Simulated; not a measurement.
# H8Yb4, a composed functional: a self-consistent calculation at fixed positions

Program: an electronic-structure code (development build), plane waves with its own PAW datasets. The cell matches entry 2310621 of the Crystallography Open Database, at 0.992 times its volume per atom.

## Input

Lengths are in Å, energies in eV and positions fractional. Keys for the starting density, mixing and convergence are left out.

```yaml
crystal:
  lattice:
    - [5.854508, 0.0, 0.0]
    - [0.0, 3.550997, 0.0]
    - [0.0, 0.0, 6.744002]
  atoms:
    - { symbol: H, position: [0.004, 0.25, 0.742] }
    - { symbol: H, position: [0.496, 0.75, 0.242] }
    - { symbol: H, position: [0.504, 0.25, 0.758] }
    - { symbol: H, position: [0.996, 0.75, 0.258] }
    - { symbol: Yb, position: [0.24, 0.25, 0.11] }
    - { symbol: Yb, position: [0.26, 0.75, 0.61] }
    - { symbol: Yb, position: [0.74, 0.25, 0.39] }
    - { symbol: Yb, position: [0.76, 0.75, 0.89] }
    - { symbol: H, position: [0.24, 0.25, 0.43] }
    - { symbol: H, position: [0.26, 0.75, 0.93] }
    - { symbol: H, position: [0.74, 0.25, 0.07] }
    - { symbol: H, position: [0.76, 0.75, 0.57] }
kpoints:
  mp_grid: { grid: [3, 5, 3], shift: [0.0, 0.0, 0.0] }
magnetization:
  spin_polarized: false
scf:
  occupations: { method: methfessel_paxton, width: 0.2914 }
  lower_state_search: "off"
hamiltonian:
  pseudopotentials: { kind: paw }
  xc: { exchange: { rpw86: 0.46, b88: 0.54 }, correlation: lda }
basis:
  ecutwfc: 420
```

## Result

- Free energy: -55846.8592 eV per cell, -4653.9049 eV per atom (its zero depends on the PAW datasets)
- Energy extrapolated to zero smearing: -55847.0036 eV per cell
- Valence electrons: 104
- k-points at the start of the run: 12
- Spin: not polarised

Electrons near each atom are the smooth valence density's integral over a sphere (radii in Å: H 0.66, Yb 1.40). The spheres may overlap, only waves up to 11 Å⁻¹ are summed, and the values aren't ionic charges.

| Atom | Electrons |
|---|---|
| H 1 | 0.68 |
| H 2 | 0.68 |
| H 3 | 0.68 |
| H 4 | 0.68 |
| Yb 5 | 22.11 |
| Yb 6 | 22.11 |
| Yb 7 | 22.11 |
| Yb 8 | 22.11 |
| H 9 | 0.74 |
| H 10 | 0.74 |
| H 11 | 0.74 |
| H 12 | 0.74 |

Long-wave Fourier components of the smooth valence density, as its integral over the cell times exp(-iG·r), in electrons:

| h k l | d, Å | Re | Im |
|---|---|---|---|
| 1 0 1 | 4.421 | 3.42 | 0.00 |
| 1 0 -1 | 4.421 | 3.42 | 0.00 |
| 0 0 2 | 3.372 | 12.0 | 0.00 |
| 0 1 1 | 3.142 | -41.4 | 0.00 |
| 0 1 -1 | 3.142 | 41.4 | 0.00 |
| 2 0 0 | 2.927 | -64.9 | 0.00 |
| 1 0 2 | 2.922 | -61.3 | 0.00 |
| 1 0 -2 | 2.922 | 61.3 | 0.00 |
| 1 1 1 | 2.768 | -45.5 | 0.00 |
| 1 1 -1 | 2.768 | -45.5 | 0.00 |
| 1 -1 1 | 2.768 | 45.5 | 0.00 |
| 1 -1 -1 | 2.768 | 45.5 | 0.00 |
| 2 0 1 | 2.685 | -4.95 | 0.00 |
| 2 0 -1 | 2.685 | 4.95 | 0.00 |

This state isn't known to be the ground state.
